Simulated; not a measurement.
# Ni4Li2Sn2, RPBE with spin-orbit coupling: a self-consistent calculation at fixed positions

Program: an electronic-structure code (development build), plane waves with its own PAW datasets. The cell is strained, with displaced atoms. It was generated, and needn't be a real material.

## Input

Lengths are in Å, energies in eV and positions fractional. Keys for the starting density, mixing and convergence are left out.

```yaml
crystal:
  lattice:
    - [-3.068618, 5.95758, 3.154907]
    - [3.019256, 0.022073, 3.0614]
    - [3.011813, 2.93563, 0.029516]
  atoms:
    - { symbol: Ni, position: [0.127414, 0.383203, 0.227991], spin: 2, spin_axis: [0.71609, 0.69797, 0.00702] }
    - { symbol: Ni, position: [0.626915, 0.883251, 0.250246], spin: 2, spin_axis: [0.71609, 0.69797, 0.00702] }
    - { symbol: Ni, position: [0.374194, 0.108687, 0.750168], spin: 2, spin_axis: [0.71609, 0.69797, 0.00702] }
    - { symbol: Ni, position: [0.864156, 0.650789, 0.748891], spin: 2, spin_axis: [0.71609, 0.69797, 0.00702] }
    - { symbol: Li, position: [0.243342, 0.741267, 0.506915] }
    - { symbol: Li, position: [0.745106, 0.240059, 0.512058] }
    - { symbol: Sn, position: [0.992739, 0.000311, 0.005428] }
    - { symbol: Sn, position: [0.503816, 0.503008, 0.988627] }
kpoints:
  mp_grid: { grid: [3, 5, 5], shift: [0.0, 0.0, 0.5] }
magnetization:
  noncollinear: true
  spin_orbit: true
scf:
  occupations: { method: fermi_dirac }
hamiltonian:
  pseudopotentials: { kind: paw_fr }
  xc: rpbe
basis:
  ecutwfc: 420
```

## Result

- Free energy: -35862.7920 eV per cell, -4482.8490 eV per atom (its zero depends on the PAW datasets)
- Energy extrapolated to zero smearing: -35862.7066 eV per cell
- Valence electrons: 106
- k-points at the start of the run: 75
- Spin: spinor wavefunctions, with every site's spin moment under 0.01 μB

Electrons near each atom are the smooth valence density's integral over a sphere (radii in Å: Ni 1.38, Li 1.40, Sn 1.40). The spheres may overlap, only waves up to 11 Å⁻¹ are summed, and the values aren't ionic charges.

| Atom | Electrons |
|---|---|
| Ni 1 | 17.58 |
| Ni 2 | 17.65 |
| Ni 3 | 17.59 |
| Ni 4 | 17.65 |
| Li 5 | 3.15 |
| Li 6 | 3.21 |
| Sn 7 | 12.57 |
| Sn 8 | 12.61 |

Long-wave Fourier components of the smooth valence density, as its integral over the cell times exp(-iG·r), in electrons:

| h k l | d, Å | Re | Im |
|---|---|---|---|
| 1 0 0 | 7.061 | -0.81 | 1.57 |
| 0 1 0 | 3.656 | 2.88 | 2.85 |
| 0 1 1 | 3.640 | -4.01 | 0.42 |
| 1 0 1 | 3.547 | 0.70 | -2.45 |
| 2 0 0 | 3.530 | 11.4 | -0.03 |
| 1 1 1 | 3.492 | 14.4 | 0.27 |
| 1 -1 0 | 3.458 | 14.9 | 0.92 |
| 0 0 1 | 3.446 | 16.0 | 0.73 |
| 1 1 0 | 3.069 | -34.5 | 2.00 |
| 1 -1 -1 | 3.028 | -34.1 | -0.70 |
| 2 0 1 | 2.951 | -34.1 | -2.48 |
| 2 1 1 | 2.788 | -2.49 | 0.37 |
| 1 0 -1 | 2.783 | 1.76 | 0.42 |
| 2 -1 0 | 2.747 | 3.18 | 4.80 |

This state isn't known to be the ground state.
